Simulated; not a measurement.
# Ag4Ga4O8Ba3As4Li4, a composed functional: a self-consistent calculation at fixed positions

Program: an electronic-structure code (development build), plane waves with its own PAW datasets. The cell is a stack of two films. It was generated, and needn't be a real material.

## Input

Lengths are in Å, energies in eV and positions fractional. Keys for the starting density, mixing and convergence are left out.

```yaml
crystal:
  lattice:
    - [5.145999, -0.043032, -0.03583]
    - [-0.060035, 7.308774, -0.005238]
    - [-0.096587, -0.01012, 13.80649]
  atoms:
    - { symbol: Ag, position: [0.53072, 0.52923, 0.374449] }
    - { symbol: Ag, position: [0.654078, 0.269098, 0.146096] }
    - { symbol: Ag, position: [0.150752, 0.999649, 0.150798] }
    - { symbol: Ag, position: [0.087624, 0.787845, 0.360729] }
    - { symbol: Ga, position: [0.206005, 0.498076, 0.145384] }
    - { symbol: Ga, position: [0.076767, 0.293371, 0.351357] }
    - { symbol: Ga, position: [0.565994, 0.986616, 0.345962] }
    - { symbol: Ga, position: [0.690889, 0.777786, 0.131374] }
    - { symbol: O, position: [0.488882, 0.617971, 0.100092] }
    - { symbol: O, position: [0.745174, 0.240234, 0.315161] }
    - { symbol: O, position: [0.228818, 0.062887, 0.3135] }
    - { symbol: O, position: [0.014354, 0.738043, 0.101964] }
    - { symbol: O, position: [0.131862, 0.483088, 0.291514] }
    - { symbol: O, position: [0.075732, 0.300368, 0.071618] }
    - { symbol: O, position: [0.587302, 0.977666, 0.080546] }
    - { symbol: O, position: [0.624986, 0.791314, 0.301701] }
    - { symbol: Ba, position: [0.375738, 0.156204, 0.521099] }
    - { symbol: Ba, position: [0.898233, 0.154342, 0.92001] }
    - { symbol: Ba, position: [0.380131, 0.619691, 0.650495] }
    - { symbol: As, position: [0.875594, 0.806351, 0.517288] }
    - { symbol: As, position: [0.827262, 0.45829, 0.526769] }
    - { symbol: As, position: [0.816352, 0.673912, 0.823728] }
    - { symbol: As, position: [0.38928, 0.151189, 0.747183] }
    - { symbol: Li, position: [0.877533, 0.946944, 0.702642] }
    - { symbol: Li, position: [0.895681, 0.330494, 0.715509] }
    - { symbol: Li, position: [0.384954, 0.847599, 0.847554] }
    - { symbol: Li, position: [0.368563, 0.458861, 0.8608] }
kpoints:
  mp_grid: { grid: [4, 3, 2], shift: [0.5, 0.0, 0.5] }
magnetization:
  spin_polarized: false
scf:
  occupations: { method: fermi_dirac }
  lower_state_search: "off"
hamiltonian:
  pseudopotentials: { kind: paw }
  xc:
    exchange: { pbe: { weight: 1.0, kappa: 0.52, mu: 0.1241 } }
    correlation: pbesol
basis:
  ecutwfc: 420
```

## Result

- Free energy: -87162.7783 eV per cell, -3228.2510 eV per atom (its zero depends on the PAW datasets)
- Energy extrapolated to zero smearing: -87162.7297 eV per cell
- Valence electrons: 278
- k-points at the start of the run: 12
- Spin: not polarised

Electrons near each atom are the smooth valence density's integral over a sphere (radii in Å: Ag 1.40, Ga 1.40, O 0.95, Ba 1.40, As 1.40, Li 1.40). The spheres may overlap, only waves up to 11 Å⁻¹ are summed, and the values aren't ionic charges.

| Atom | Electrons |
|---|---|
| Ag 1 | 18.00 |
| Ag 2 | 17.89 |
| Ag 3 | 17.99 |
| Ag 4 | 18.07 |
| Ga 5 | 12.69 |
| Ga 6 | 13.56 |
| Ga 7 | 13.47 |
| Ga 8 | 14.34 |
| O 9 | 5.84 |
| O 10 | 5.60 |
| O 11 | 5.64 |
| O 12 | 5.66 |
| O 13 | 5.75 |
| O 14 | 5.56 |
| O 15 | 5.64 |
| O 16 | 5.78 |
| Ba 17 | 7.43 |
| Ba 18 | 7.35 |
| Ba 19 | 7.39 |
| As 20 | 14.03 |
| As 21 | 14.02 |
| As 22 | 13.92 |
| As 23 | 14.00 |
| Li 24 | 2.63 |
| Li 25 | 2.60 |
| Li 26 | 2.60 |
| Li 27 | 2.47 |

Long-wave Fourier components of the smooth valence density, as its integral over the cell times exp(-iG·r), in electrons:

| h k l | d, Å | Re | Im |
|---|---|---|---|
| 0 0 1 | 13.806 | -16.4 | -76.7 |
| 0 1 0 | 7.308 | -1.82 | 8.86 |
| 0 0 2 | 6.903 | -24.6 | -2.95 |
| 0 1 -1 | 6.463 | 11.1 | -5.20 |
| 0 1 1 | 6.455 | 14.9 | -13.1 |
| 1 0 0 | 5.145 | 3.86 | 12.0 |
| 0 1 -2 | 5.022 | -2.19 | 11.8 |
| 0 1 2 | 5.014 | -19.1 | 4.71 |
| 1 0 -1 | 4.843 | 7.33 | 0.16 |
| 1 0 1 | 4.799 | -11.3 | -6.44 |
| 0 0 3 | 4.602 | -21.0 | -53.4 |
| 1 -1 0 | 4.240 | 15.9 | -21.6 |
| 1 1 0 | 4.175 | -15.7 | 0.64 |
| 1 0 -2 | 4.153 | 16.8 | 17.4 |

This state isn't known to be the ground state.
